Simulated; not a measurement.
# Ni4As4S4, r2SCAN: a self-consistent calculation at fixed positions

Program: an electronic-structure code (development build), plane waves with its own PAW datasets. The cell is strained, with displaced atoms. It was generated, and needn't be a real material. It carries a charge of -2 e.

## Input

Lengths are in Å, energies in eV and positions fractional. Keys for the starting density, mixing and convergence are left out.

```yaml
crystal:
  lattice:
    - [5.641656, 0.005563, -0.010434]
    - [0.005563, 5.599304, -0.024905]
    - [-0.010434, -0.024905, 5.6136]
  atoms:
    - { symbol: Ni, position: [0.014194, 0.029506, 0.018562] }
    - { symbol: Ni, position: [0.52014, 0.999002, 0.543262] }
    - { symbol: Ni, position: [0.498813, 0.510438, 0.95921] }
    - { symbol: Ni, position: [0.970215, 0.452948, 0.456939] }
    - { symbol: As, position: [0.673056, 0.667721, 0.667708] }
    - { symbol: As, position: [0.830202, 0.369357, 0.073097] }
    - { symbol: As, position: [0.09634, 0.844461, 0.394305] }
    - { symbol: As, position: [0.36076, 0.104595, 0.934606] }
    - { symbol: S, position: [0.41375, 0.406848, 0.399665] }
    - { symbol: S, position: [0.13735, 0.619186, 0.873256] }
    - { symbol: S, position: [0.894731, 0.120095, 0.623269] }
    - { symbol: S, position: [0.612584, 0.824762, 0.093492] }
kpoints:
  mp_grid: { grid: [3, 3, 3], shift: [0.0, 0.0, 0.0] }
magnetization:
  spin_polarized: false
scf:
  occupations: { method: fermi_dirac, width: 0.0119 }
  lower_state_search: "off"
hamiltonian:
  pseudopotentials: { kind: paw }
  xc: r2scan
total_charge: -2
basis:
  ecutwfc: 500
```

## Result

- Free energy: -46435.3157 eV per cell, -3869.6096 eV per atom (its zero depends on the PAW datasets)
- Energy extrapolated to zero smearing: -46435.3155 eV per cell
- Valence electrons: 158
- k-points at the start of the run: 14
- Spin: not polarised

Electrons near each atom are the smooth valence density's integral over a sphere (radii in Å: Ni 1.38, As 1.40, S 1.32). The spheres may overlap, only waves up to 11 Å⁻¹ are summed, and the values aren't ionic charges.

| Atom | Electrons |
|---|---|
| Ni 1 | 18.40 |
| Ni 2 | 18.01 |
| Ni 3 | 18.98 |
| Ni 4 | 18.16 |
| As 5 | 14.65 |
| As 6 | 14.59 |
| As 7 | 14.27 |
| As 8 | 14.59 |
| S 9 | 5.42 |
| S 10 | 5.55 |
| S 11 | 5.74 |
| S 12 | 5.79 |

Long-wave Fourier components of the smooth valence density, as the integral over the cell of the density times exp(-iG·r), in electrons:

| h k l | d, Å | Re | Im |
|---|---|---|---|
| 1 0 0 | 5.642 | 1.54 | 9.00 |
| 0 0 1 | 5.613 | 7.49 | 6.26 |
| 0 1 0 | 5.599 | 0.91 | -0.43 |
| 1 0 -1 | 3.987 | -2.13 | 17.6 |
| 0 1 -1 | 3.982 | 3.72 | -18.0 |
| 1 1 0 | 3.978 | 0.08 | -24.2 |
| 1 0 1 | 3.972 | -10.5 | -27.7 |
| 1 -1 0 | 3.970 | 1.33 | -12.8 |
| 0 1 1 | 3.947 | -6.28 | -15.0 |
| 1 1 -1 | 3.259 | 33.1 | 1.64 |
| 1 -1 1 | 3.247 | 31.9 | 7.76 |
| 1 -1 -1 | 3.236 | 40.0 | -15.3 |
| 1 1 1 | 3.232 | 39.1 | -22.5 |
| 2 0 0 | 2.821 | 44.2 | -0.33 |

This state isn't known to be the ground state. Spin polarisation was switched off, and a magnetic state may lie much lower.
